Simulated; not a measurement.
# Ga4Os4, a composed functional: a self-consistent calculation at fixed positions

Program: an electronic-structure code (development build), plane waves with its own PAW datasets. The cell is a known structure type with other elements put in, at an estimated volume. It was generated, and needn't be a real material.

## Input

Lengths are in Å, energies in eV and positions fractional. Keys for the starting density, mixing and convergence are left out.

```yaml
crystal:
  lattice:
    - [4.80267341, 0.0, 0.0]
    - [0.0, 4.80267341, 0.0]
    - [0.0, 0.0, 4.80267341]
  atoms:
    - { symbol: Ga, position: [0.84, 0.84, 0.84] }
    - { symbol: Ga, position: [0.66, 0.16, 0.34] }
    - { symbol: Ga, position: [0.34, 0.66, 0.16] }
    - { symbol: Ga, position: [0.16, 0.34, 0.66] }
    - { symbol: Os, position: [0.14, 0.14, 0.14] }
    - { symbol: Os, position: [0.36, 0.86, 0.64] }
    - { symbol: Os, position: [0.64, 0.36, 0.86] }
    - { symbol: Os, position: [0.86, 0.64, 0.36] }
kpoints:
  mp_grid: { grid: [2, 2, 2], shift: [0, 0, 0] }
magnetization:
  spin_polarized: false
scf:
  occupations: { method: fermi_dirac }
hamiltonian:
  pseudopotentials: { kind: paw }
  xc:
    exchange: hjs_pbesol
    correlation: pbesol
    exx: { coeff: 0.197, omega: 0.216 }
basis:
  ecutwfc: 420
```

## Result

The hybrid ran on the mesh above. Its free energy and density were then corrected to a 4×4×4 mesh, by adding the change that a PBEsol run showed between the two meshes.

- Free energy: -60126.5935 eV per cell, -7515.8242 eV per atom (its zero depends on the PAW datasets)
- Valence electrons: 116
- k-points at the start of the run: 4
- Spin: not polarised

Electrons near each atom are the smooth valence density's integral over a sphere (radii in Å: Ga 1.40, Os 1.40). The spheres may overlap, only waves up to 11 Å⁻¹ are summed, and the values aren't ionic charges.

| Atom | Electrons |
|---|---|
| Ga 1 | 12.72 |
| Ga 2 | 12.72 |
| Ga 3 | 12.72 |
| Ga 4 | 12.72 |
| Os 5 | 15.06 |
| Os 6 | 15.06 |
| Os 7 | 15.06 |
| Os 8 | 15.06 |

Long-wave Fourier components of the smooth valence density, as its integral over the cell times exp(-iG·r), in electrons:

| h k l | d, Å | Re | Im |
|---|---|---|---|
| 0 1 1 | 3.396 | 0.00 | -2.52 |
| 0 1 -1 | 3.396 | 0.00 | -2.52 |
| 1 0 1 | 3.396 | 0.00 | -2.52 |
| 1 0 -1 | 3.396 | 0.00 | 2.52 |
| 1 1 0 | 3.396 | 0.00 | -2.52 |
| 1 -1 0 | 3.396 | 0.00 | -2.52 |
| 1 1 1 | 2.773 | 14.0 | -5.72 |
| 1 1 -1 | 2.773 | 14.0 | 5.72 |
| 1 -1 1 | 2.773 | 14.0 | 5.72 |
| 1 -1 -1 | 2.773 | 14.0 | -5.72 |
| 0 0 2 | 2.401 | -18.6 | 0.00 |
| 0 2 0 | 2.401 | -18.6 | 0.00 |
| 2 0 0 | 2.401 | -18.6 | 0.00 |
| 0 1 2 | 2.148 | 0.00 | -0.17 |

This state isn't known to be the ground state.
